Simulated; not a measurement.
# O8K4As4, PBE: a self-consistent calculation at fixed positions

Program: an electronic-structure code (development build), plane waves with its own PAW datasets. The cell is strained, with displaced atoms. It was generated, and needn't be a real material.

## Input

Lengths are in Å, energies in eV and positions fractional. Keys for the starting density, mixing and convergence are left out.

```yaml
crystal:
  lattice:
    - [6.849969, 0.087186, -0.098671]
    - [0.091198, 7.638632, 0.034868]
    - [-0.074397, 0.025133, 5.253031]
  atoms:
    - { symbol: O, position: [0.306429, 0.077748, 0.27016] }
    - { symbol: O, position: [0.719464, 0.950517, 0.757655] }
    - { symbol: O, position: [0.281918, 0.449841, 0.734146] }
    - { symbol: O, position: [0.699741, 0.556016, 0.2573] }
    - { symbol: K, position: [0.364387, 0.409494, 0.251548] }
    - { symbol: K, position: [0.628356, 0.59287, 0.755042] }
    - { symbol: K, position: [0.365706, 0.099418, 0.773076] }
    - { symbol: K, position: [0.640901, 0.899693, 0.250277] }
    - { symbol: O, position: [0.26928, 0.755966, 0.001572] }
    - { symbol: O, position: [0.749967, 0.2512, 0.493729] }
    - { symbol: O, position: [0.750307, 0.258201, 0.981969] }
    - { symbol: O, position: [0.255361, 0.741837, 0.492664] }
    - { symbol: As, position: [0.13966, 0.87841, 0.259507] }
    - { symbol: As, position: [0.862064, 0.138416, 0.759748] }
    - { symbol: As, position: [0.132927, 0.631765, 0.762652] }
    - { symbol: As, position: [0.857873, 0.390581, 0.263901] }
kpoints:
  mp_grid: { grid: [3, 3, 4], shift: [0.5, 0.5, 0.5] }
magnetization:
  spin_polarized: false
scf:
  occupations: { method: fermi_dirac, width: 0.0327 }
  lower_state_search: "off"
hamiltonian:
  pseudopotentials: { kind: paw }
  xc: pbe
basis:
  ecutwfc: 420
```

## Result

- Free energy: -30118.4383 eV per cell, -1882.4024 eV per atom (its zero depends on the PAW datasets)
- Energy extrapolated to zero smearing: -30118.4383 eV per cell
- Valence electrons: 144
- k-points at the start of the run: 18
- Spin: not polarised

Electrons near each atom are the smooth valence density's integral over a sphere (radii in Å: O 0.95, K 1.40, As 1.40). The spheres may overlap, only waves up to 11 Å⁻¹ are summed, and the values aren't ionic charges.

| Atom | Electrons |
|---|---|
| O 1 | 5.59 |
| O 2 | 5.70 |
| O 3 | 5.73 |
| O 4 | 5.82 |
| K 5 | 7.90 |
| K 6 | 7.88 |
| K 7 | 7.89 |
| K 8 | 7.88 |
| O 9 | 5.74 |
| O 10 | 5.83 |
| O 11 | 5.84 |
| O 12 | 5.79 |
| As 13 | 14.80 |
| As 14 | 15.69 |
| As 15 | 15.15 |
| As 16 | 15.39 |

Long-wave Fourier components of the smooth valence density, as the integral over the cell of the density times exp(-iG·r), in electrons:

| h k l | d, Å | Re | Im |
|---|---|---|---|
| 0 1 0 | 7.637 | -2.22 | -0.28 |
| 1 0 0 | 6.846 | 7.42 | 0.47 |
| 0 0 1 | 5.251 | -0.16 | 0.08 |
| 1 1 0 | 5.162 | 29.0 | -1.19 |
| 1 -1 0 | 5.036 | -29.3 | -0.99 |
| 0 1 1 | 4.347 | 2.99 | 1.07 |
| 0 1 -1 | 4.307 | -0.20 | -0.20 |
| 1 0 -1 | 4.226 | -0.21 | -1.45 |
| 1 0 1 | 4.110 | -1.31 | 1.99 |
| 0 2 0 | 3.818 | 3.61 | -1.21 |
| 1 1 -1 | 3.709 | 26.1 | -1.45 |
| 1 -1 -1 | 3.686 | 27.3 | 3.20 |
| 1 1 1 | 3.654 | -26.7 | 2.93 |
| 1 -1 1 | 3.585 | -27.8 | -1.22 |

This state isn't known to be the ground state.
